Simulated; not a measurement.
# F6Pt3Sr2Sn2Hf2, PBE: a self-consistent calculation at fixed positions

Program: an electronic-structure code (development build), plane waves with its own PAW datasets. The cell is a stack of two films. It was generated, and needn't be a real material.

## Input

Lengths are in Å, energies in eV and positions fractional. Keys for the starting density, mixing and convergence are left out.

```yaml
crystal:
  lattice:
    - [6.043685, -0.106605, -0.061515]
    - [0.080268, -4.706331, -0.178932]
    - [-0.104878, 0.405158, 10.137885]
  atoms:
    - { symbol: F, position: [0.954284, 0.988112, 0.151203] }
    - { symbol: F, position: [0.731674, 0.00587, 0.345925] }
    - { symbol: F, position: [0.506351, 0.006402, 0.154772] }
    - { symbol: F, position: [0.499502, 0.489051, 0.282402] }
    - { symbol: F, position: [0.96106, 0.480799, 0.284439] }
    - { symbol: F, position: [0.739776, 0.479054, 0.086902] }
    - { symbol: Pt, position: [0.730428, 0.750154, 0.213344] }
    - { symbol: Sr, position: [0.231473, 0.469152, 0.079314] }
    - { symbol: Sr, position: [0.23553, 0.999514, 0.361298] }
    - { symbol: Sn, position: [0.174314, 0.272041, 0.596665] }
    - { symbol: Sn, position: [0.66026, 0.767219, 0.829733] }
    - { symbol: Hf, position: [0.66656, 0.276878, 0.598709] }
    - { symbol: Hf, position: [0.156875, 0.769576, 0.832944] }
    - { symbol: Pt, position: [0.924291, 0.782651, 0.604583] }
    - { symbol: Pt, position: [0.409401, 0.275203, 0.834996] }
kpoints:
  mp_grid: { grid: [3, 4, 2], shift: [0.5, 0.0, 0.0] }
magnetization:
  spin_polarized: false
scf:
  occupations: { method: fermi_dirac, width: 0.0416 }
  lower_state_search: "off"
hamiltonian:
  pseudopotentials: { kind: paw }
  xc: pbe
basis:
  ecutwfc: 420
```

## Result

- Free energy: -92997.7836 eV per cell, -6199.8522 eV per atom (its zero depends on the PAW datasets)
- Energy extrapolated to zero smearing: -92997.7676 eV per cell
- Valence electrons: 196
- k-points at the start of the run: 14
- Spin: not polarised

Electrons near each atom are the smooth valence density's integral over a sphere (radii in Å: F 0.96, Pt 1.40, Sr 1.40, Sn 1.40, Hf 1.40). The spheres may overlap, only waves up to 11 Å⁻¹ are summed, and the values aren't ionic charges.

| Atom | Electrons |
|---|---|
| F 1 | 6.73 |
| F 2 | 6.90 |
| F 3 | 6.75 |
| F 4 | 6.69 |
| F 5 | 6.71 |
| F 6 | 6.89 |
| Pt 7 | 18.58 |
| Sr 8 | 8.08 |
| Sr 9 | 8.09 |
| Sn 10 | 12.50 |
| Sn 11 | 12.31 |
| Hf 12 | 23.77 |
| Hf 13 | 23.91 |
| Pt 14 | 17.06 |
| Pt 15 | 17.08 |

Long-wave Fourier components of the smooth valence density, as its integral over the cell times exp(-iG·r), in electrons:

| h k l | d, Å | Re | Im |
|---|---|---|---|
| 0 0 1 | 10.114 | -4.17 | 18.7 |
| 1 0 0 | 6.040 | -0.91 | 15.6 |
| 1 0 -1 | 5.229 | -31.7 | -18.2 |
| 1 0 1 | 5.144 | 12.9 | -15.6 |
| 0 0 2 | 5.057 | -35.5 | -16.2 |
| 0 1 0 | 4.693 | -0.46 | 10.7 |
| 0 1 -1 | 4.389 | -11.9 | 26.2 |
| 0 1 1 | 4.137 | -0.89 | 22.4 |
| 1 0 -2 | 3.913 | -29.0 | 6.55 |
| 1 0 2 | 3.842 | 41.3 | -13.8 |
| 1 1 0 | 3.768 | -3.62 | 31.7 |
| 1 -1 0 | 3.647 | 13.9 | -31.3 |
| 1 1 -1 | 3.619 | 18.1 | -21.4 |
| 0 1 -2 | 3.581 | 19.9 | -33.5 |

This state isn't known to be the ground state.
